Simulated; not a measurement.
# Ga2H2Dy2Ca2, PBE +U: a self-consistent calculation at fixed positions

Program: an electronic-structure code (development build), plane waves with its own PAW datasets. The cell is a known structure type with other elements put in, at an estimated volume. It was generated, and needn't be a real material.

## Input

Lengths are in Å, energies in eV and positions fractional. Keys for the starting density, mixing and convergence are left out.

```yaml
crystal:
  lattice:
    - [0.0, 7.48260987, 0.0]
    - [4.32009304, 0.0, 0.0]
    - [0.0, 0.0, 4.99513061]
  atoms:
    - { symbol: Ga, position: [0.16665, 0.50005, 0.5652] }
    - { symbol: Ga, position: [0.66665, 5.0e-05, 0.5652] }
    - { symbol: H, position: [0.16665, 0.50005, 0.9293] }
    - { symbol: H, position: [0.66665, 5.0e-05, 0.9293] }
    - { symbol: Dy, position: [0.33335, 0.99995, 0.4243] }
    - { symbol: Dy, position: [0.83335, 0.49995, 0.4243] }
    - { symbol: Ca, position: [0.0, 0.0, 0.0] }
    - { symbol: Ca, position: [0.5, 0.5, 0.0] }
kpoints:
  mp_grid: { grid: [3, 4, 4], shift: [0.5, 0.5, 0.5] }
magnetization:
  spin_polarized: true
scf:
  occupations: { method: fermi_dirac, width: 0.0141 }
hamiltonian:
  pseudopotentials: { kind: paw }
  xc: pbe
  hubbard:
    projectors: all-electron-ortho-atomic
    sites: [{ species: Dy, l: f, u_eff: 6.27 }]
basis:
  ecutwfc: 420
```

## Result

- Free energy: -32438.4300 eV per cell, -4054.8037 eV per atom (its zero depends on the PAW datasets)
- Energy extrapolated to zero smearing: -32438.4284 eV per cell
- Valence electrons: 88
- k-points at the start of the run: 24
- Spin: collinear
- Total spin moment of the cell: about 12.0 μB

Electrons near each atom are the smooth valence density's integral over a sphere (radii in Å: Ga 1.40, H 0.66, Dy 1.40, Ca 1.40). The spheres may overlap, only waves up to 11 Å⁻¹ are summed, and the values aren't ionic charges. The spin moments are the program's own, from other spheres that don't overlap.

| Atom | Electrons | Spin moment, μB |
|---|---|---|
| Ga 1 | 12.41 | 0.01 |
| Ga 2 | 12.41 | 0.01 |
| H 3 | 0.61 | 0.00 |
| H 4 | 0.61 | 0.00 |
| Dy 5 | 18.02 | 5.14 |
| Dy 6 | 18.02 | 5.14 |
| Ca 7 | 8.47 | 0.07 |
| Ca 8 | 8.47 | 0.07 |

Long-wave Fourier components of the smooth valence density, as its integral over the cell times exp(-iG·r), in electrons:

| h k l | d, Å | Re | Im |
|---|---|---|---|
| 0 0 1 | 4.995 | -32.9 | -5.16 |
| 1 1 0 | 3.741 | -12.1 | -5.80 |
| 1 -1 0 | 3.741 | -12.1 | -5.80 |
| 2 0 0 | 3.741 | -12.1 | 5.79 |
| 1 1 1 | 2.994 | 13.3 | 7.67 |
| 1 1 -1 | 2.994 | 46.4 | 3.93 |
| 1 -1 1 | 2.994 | 13.3 | 7.67 |
| 1 -1 -1 | 2.994 | 46.4 | 3.93 |
| 2 0 1 | 2.994 | 46.5 | -3.93 |
| 2 0 -1 | 2.994 | 13.3 | -7.64 |
| 0 0 2 | 2.498 | 34.2 | 6.82 |
| 0 2 0 | 2.160 | 42.1 | 0.00 |
| 3 1 0 | 2.160 | 42.2 | 0.00 |
| 3 -1 0 | 2.160 | 42.2 | 0.00 |

This state isn't known to be the ground state. An open f shell has many self-consistent states, and a run often ends in a higher one.
